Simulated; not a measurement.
# Ca2Ni2N2, a composed functional: a self-consistent calculation at fixed positions

Program: an electronic-structure code (development build), plane waves with its own PAW datasets. The cell is strained, with displaced atoms. It was generated, and needn't be a real material.

## Input

Lengths are in Å, energies in eV and positions fractional. Keys for the starting density, mixing and convergence are left out.

```yaml
crystal:
  lattice:
    - [3.644375, 0.064038, 0.058557]
    - [0.064038, 3.618167, -0.087821]
    - [0.114625, -0.171908, 7.264941]
  atoms:
    - { symbol: Ca, position: [0.988765, 0.025581, 0.251322], spin: 0.0 }
    - { symbol: Ca, position: [0.981765, 0.968006, 0.741809], spin: 0.0 }
    - { symbol: Ni, position: [0.495236, 0.489762, 0.998941], spin: 2.0 }
    - { symbol: Ni, position: [0.520185, 0.489149, 0.499577], spin: 2.0 }
    - { symbol: "N", position: [0.98038, 0.479751, 0.011046], spin: 0.0 }
    - { symbol: "N", position: [0.502635, 0.009448, 0.496222], spin: 0.0 }
kpoints:
  mp_grid: { grid: [5, 5, 3], shift: [0, 0, 0] }
magnetization:
  spin_polarized: true
scf:
  occupations: { method: gaussian, width: 0.0934 }
hamiltonian:
  pseudopotentials: { kind: paw }
  xc: { exchange: pbe, correlation: pbe, exx: { coeff: 0.223 } }
basis:
  ecutwfc: 420
```

## Result

- Free energy: -16082.8814 eV per cell, -2680.4802 eV per atom (its zero depends on the PAW datasets)
- Energy extrapolated to zero smearing: -16082.8814 eV per cell
- Valence electrons: 66
- k-points at the start of the run: 38
- Spin: collinear
- Total spin moment of the cell: about 2.0 μB

Electrons near each atom are the smooth valence density's integral over a sphere (radii in Å: Ca 1.40, Ni 1.38, N 1.02). The spheres may overlap, only waves up to 11 Å⁻¹ are summed, and the values aren't ionic charges. The spin moments are the program's own, from other spheres that don't overlap.

| Atom | Electrons | Spin moment, μB |
|---|---|---|
| Ca 1 | 8.51 | 0.00 |
| Ca 2 | 8.46 | -0.01 |
| Ni 3 | 18.19 | 0.82 |
| Ni 4 | 18.31 | 0.76 |
| N 5 | 4.91 | 0.25 |
| N 6 | 4.95 | 0.23 |

Long-wave Fourier components of the smooth valence density, as its integral over the cell times exp(-iG·r), in electrons:

| h k l | d, Å | Re | Im |
|---|---|---|---|
| 0 0 1 | 7.256 | -0.53 | -0.39 |
| 1 0 0 | 3.641 | -16.5 | 3.21 |
| 0 0 2 | 3.628 | 24.4 | -0.64 |
| 0 1 0 | 3.613 | -16.6 | -2.45 |
| 0 1 -1 | 3.299 | -5.53 | -0.28 |
| 1 0 1 | 3.299 | 6.72 | -2.16 |
| 1 0 -1 | 3.212 | 7.02 | -1.56 |
| 0 1 1 | 3.173 | -9.66 | -0.19 |
| 0 1 -2 | 2.625 | -35.0 | -2.35 |
| 1 0 2 | 2.614 | -34.9 | -0.49 |
| 1 1 0 | 2.613 | 29.1 | 1.02 |
| 1 0 -2 | 2.528 | -34.3 | 1.90 |
| 1 -1 0 | 2.519 | 28.3 | -2.28 |
| 0 1 2 | 2.500 | -33.6 | -2.44 |

This state isn't known to be the ground state.
